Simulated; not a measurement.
# TiGa15N16, PBE +U: a self-consistent calculation at fixed positions

Program: an electronic-structure code (development build), plane waves with its own PAW datasets. The cell is a crystal's, with a point defect. It was generated, and needn't be a real material.

## Input

Lengths are in Å, energies in eV and positions fractional. Keys for the starting density, mixing and convergence are left out.

```yaml
crystal:
  lattice:
    - [-4.50147613, 4.50147613, 4.50147613]
    - [4.50147613, -4.50147613, 4.50147613]
    - [4.50147613, 4.50147613, -4.50147613]
  atoms:
    - { symbol: Ti, position: [0.0, 0.0, 0.0], spin: 1.0 }
    - { symbol: Ga, position: [0.0, 0.25, 0.75] }
    - { symbol: Ga, position: [0.0, 0.5, 0.5] }
    - { symbol: Ga, position: [0.0, 0.75, 0.25] }
    - { symbol: Ga, position: [0.25, 0.0, 0.75] }
    - { symbol: Ga, position: [0.25, 0.25, 0.5] }
    - { symbol: Ga, position: [0.25, 0.5, 0.25] }
    - { symbol: Ga, position: [0.25, 0.75, 0.0] }
    - { symbol: Ga, position: [0.5, 0.0, 0.5] }
    - { symbol: Ga, position: [0.5, 0.25, 0.25] }
    - { symbol: Ga, position: [0.5, 0.5, 0.0] }
    - { symbol: Ga, position: [0.5, 0.75, 0.75] }
    - { symbol: Ga, position: [0.75, 0.0, 0.25] }
    - { symbol: Ga, position: [0.75, 0.25, 0.0] }
    - { symbol: Ga, position: [0.75, 0.5, 0.75] }
    - { symbol: Ga, position: [0.75, 0.75, 0.5] }
    - { symbol: "N", position: [0.25, 0.25, 0.25] }
    - { symbol: "N", position: [0.25, 0.5, 0.0] }
    - { symbol: "N", position: [0.25, 0.75, 0.75] }
    - { symbol: "N", position: [0.25, 0.0, 0.5] }
    - { symbol: "N", position: [0.5, 0.25, 0.0] }
    - { symbol: "N", position: [0.5, 0.5, 0.75] }
    - { symbol: "N", position: [0.5, 0.75, 0.5] }
    - { symbol: "N", position: [0.5, 0.0, 0.25] }
    - { symbol: "N", position: [0.75, 0.25, 0.75] }
    - { symbol: "N", position: [0.75, 0.5, 0.5] }
    - { symbol: "N", position: [0.75, 0.75, 0.25] }
    - { symbol: "N", position: [0.75, 0.0, 0.0] }
    - { symbol: "N", position: [0.0, 0.25, 0.5] }
    - { symbol: "N", position: [0.0, 0.5, 0.25] }
    - { symbol: "N", position: [0.0, 0.75, 0.0] }
    - { symbol: "N", position: [0.0, 0.0, 0.75] }
kpoints:
  mp_grid: { grid: [3, 3, 3], shift: [0.5, 0.5, 0.5] }
magnetization:
  spin_polarized: true
scf:
  occupations: { method: gaussian, width: 0.0121 }
hamiltonian:
  pseudopotentials: { kind: paw }
  xc: pbe
  hubbard:
    projectors: all-electron-ortho-atomic
    sites: [{ species: Ti, l: d, u_eff: 3.98 }]
basis:
  ecutwfc: 420
```

## Result

- Free energy: -65400.4355 eV per cell, -2043.7636 eV per atom (its zero depends on the PAW datasets)
- Energy extrapolated to zero smearing: -65400.4355 eV per cell
- Valence electrons: 287
- k-points at the start of the run: 14 (the crystal's symmetry wasn't imposed)
- Spin: collinear

Electrons near each atom are the smooth valence density's integral over a sphere (radii in Å: Ti 1.40, Ga 1.40, N 1.02). The spheres may overlap, only waves up to 11 Å⁻¹ are summed, and the values aren't ionic charges. The spin moments are the program's own, from other spheres that don't overlap.

| Atom | Electrons | Spin moment, μB |
|---|---|---|
| Ti 1 | 11.90 | 0.65 |
| Ga 2 | 13.00 | 0.00 |
| Ga 3 | 12.99 | 0.00 |
| Ga 4 | 13.00 | 0.00 |
| Ga 5 | 13.00 | 0.00 |
| Ga 6 | 12.99 | 0.00 |
| Ga 7 | 13.00 | 0.00 |
| Ga 8 | 12.99 | 0.00 |
| Ga 9 | 12.99 | 0.00 |
| Ga 10 | 13.00 | 0.00 |
| Ga 11 | 12.99 | 0.00 |
| Ga 12 | 13.00 | 0.00 |
| Ga 13 | 13.00 | 0.00 |
| Ga 14 | 12.99 | 0.00 |
| Ga 15 | 13.00 | 0.00 |
| Ga 16 | 12.99 | 0.00 |
| N 17 | 5.05 | -0.01 |
| N 18 | 5.00 | 0.00 |
| N 19 | 5.00 | 0.00 |
| N 20 | 5.00 | 0.00 |
| N 21 | 5.01 | 0.00 |
| N 22 | 5.01 | 0.00 |
| N 23 | 5.00 | 0.00 |
| N 24 | 5.00 | 0.00 |
| N 25 | 5.00 | 0.00 |
| N 26 | 5.00 | 0.00 |
| N 27 | 5.01 | 0.00 |
| N 28 | 5.05 | -0.01 |
| N 29 | 5.00 | 0.00 |
| N 30 | 5.00 | 0.00 |
| N 31 | 5.05 | -0.01 |
| N 32 | 5.05 | -0.01 |

Eigenvalues of the Hubbard occupation matrices (spin up; spin down):

- Ti 1 3d: 0.09 0.20 0.23 0.23 0.96; 0.07 0.08 0.19 0.21 0.21

Long-wave Fourier components of the smooth valence density, as its integral over the cell times exp(-iG·r), in electrons:

| h k l | d, Å | Re | Im |
|---|---|---|---|
| 0 0 1 | 6.366 | -1.26 | 0.00 |
| 0 1 0 | 6.366 | -1.25 | 0.00 |
| 0 1 -1 | 6.366 | -1.25 | 0.00 |
| 1 0 0 | 6.366 | -1.25 | 0.00 |
| 1 0 -1 | 6.366 | -1.25 | 0.00 |
| 1 -1 0 | 6.366 | -1.26 | 0.00 |
| 1 1 -1 | 4.502 | -1.43 | 0.00 |
| 1 -1 1 | 4.502 | -1.47 | 0.00 |
| 1 -1 -1 | 4.502 | -1.47 | 0.00 |
| 0 1 1 | 3.675 | -1.59 | 0.05 |
| 0 1 -2 | 3.675 | -1.59 | 0.05 |
| 0 2 -1 | 3.675 | -1.54 | -0.04 |
| 1 0 1 | 3.675 | -1.59 | 0.05 |
| 1 0 -2 | 3.675 | -1.59 | 0.05 |

This state isn't known to be the ground state.
